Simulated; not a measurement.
# Yb2ClBrO4H4, a composed functional: a self-consistent calculation at fixed positions

Program: an electronic-structure code (development build), plane waves with its own PAW datasets. The cell is a crystal's, with a point defect. It was generated, and needn't be a real material.

## Input

Lengths are in Å, energies in eV and positions fractional. Keys for the starting density, mixing and convergence are left out.

```yaml
crystal:
  lattice:
    - [6.422942, 0.034393, -0.016135]
    - [0.019817, 3.707165, -0.017451]
    - [-1.866495, -0.040728, 6.523524]
  atoms:
    - { symbol: Yb, position: [0.277486, 0.233838, 0.114556] }
    - { symbol: Yb, position: [0.719752, 0.745722, 0.882462] }
    - { symbol: Cl, position: [0.223456, 0.75043, 0.412218] }
    - { symbol: Br, position: [0.780072, 0.261632, 0.579903] }
    - { symbol: O, position: [0.10956, 0.744807, 0.916942] }
    - { symbol: O, position: [0.908673, 0.267909, 0.095326] }
    - { symbol: H, position: [0.142643, 0.744281, 0.765563] }
    - { symbol: H, position: [0.867568, 0.245616, 0.219852] }
    - { symbol: O, position: [0.533678, 0.738388, 0.158673] }
    - { symbol: O, position: [0.460551, 0.252815, 0.841207] }
    - { symbol: H, position: [0.644982, 0.758649, 0.299395] }
    - { symbol: H, position: [0.346811, 0.232092, 0.698957] }
kpoints:
  mp_grid: { grid: [3, 5, 3], shift: [0.5, 0.5, 0.0] }
magnetization:
  spin_polarized: false
scf:
  occupations: { method: fermi_dirac }
  lower_state_search: "off"
hamiltonian:
  pseudopotentials: { kind: paw }
  xc:
    exchange: { pbe: { weight: 1.0, kappa: 1.11, mu: 0.2655 } }
    correlation: pbe
basis:
  ecutwfc: 420
```

## Result

- Free energy: -33996.6726 eV per cell, -2833.0560 eV per atom (its zero depends on the PAW datasets)
- Energy extrapolated to zero smearing: -33996.3737 eV per cell
- Valence electrons: 90
- k-points at the start of the run: 23
- Spin: not polarised

Electrons near each atom are the smooth valence density's integral over a sphere (radii in Å: Yb 1.40, Cl 1.28, Br 1.40, O 0.95, H 0.66). The spheres may overlap, only waves up to 11 Å⁻¹ are summed, and the values aren't ionic charges.

| Atom | Electrons |
|---|---|
| Yb 1 | 21.88 |
| Yb 2 | 21.85 |
| Cl 3 | 6.24 |
| Br 4 | 6.15 |
| O 5 | 5.75 |
| O 6 | 5.88 |
| H 7 | 0.77 |
| H 8 | 1.09 |
| O 9 | 5.79 |
| O 10 | 5.78 |
| H 11 | 0.93 |
| H 12 | 0.89 |

Long-wave Fourier components of the smooth valence density, as its integral over the cell times exp(-iG·r), in electrons:

| h k l | d, Å | Re | Im |
|---|---|---|---|
| 0 0 1 | 6.519 | 37.4 | -0.46 |
| 1 0 0 | 6.171 | -7.43 | -1.16 |
| 1 0 -1 | 5.270 | 19.4 | 0.06 |
| 1 0 1 | 3.966 | -26.4 | -1.21 |
| 0 1 0 | 3.707 | -0.03 | 0.68 |
| 1 0 -2 | 3.283 | 27.3 | -0.27 |
| 0 0 2 | 3.259 | 5.69 | 0.36 |
| 0 1 -1 | 3.235 | 16.4 | 0.65 |
| 0 1 1 | 3.209 | -15.7 | -1.59 |
| 1 1 0 | 3.188 | -23.3 | -3.30 |
| 1 -1 0 | 3.167 | 22.3 | -1.96 |
| 2 0 -1 | 3.147 | -18.8 | 0.02 |
| 2 0 0 | 3.085 | -26.7 | -0.62 |
| 1 1 -1 | 3.052 | -17.2 | -1.27 |

This state isn't known to be the ground state.
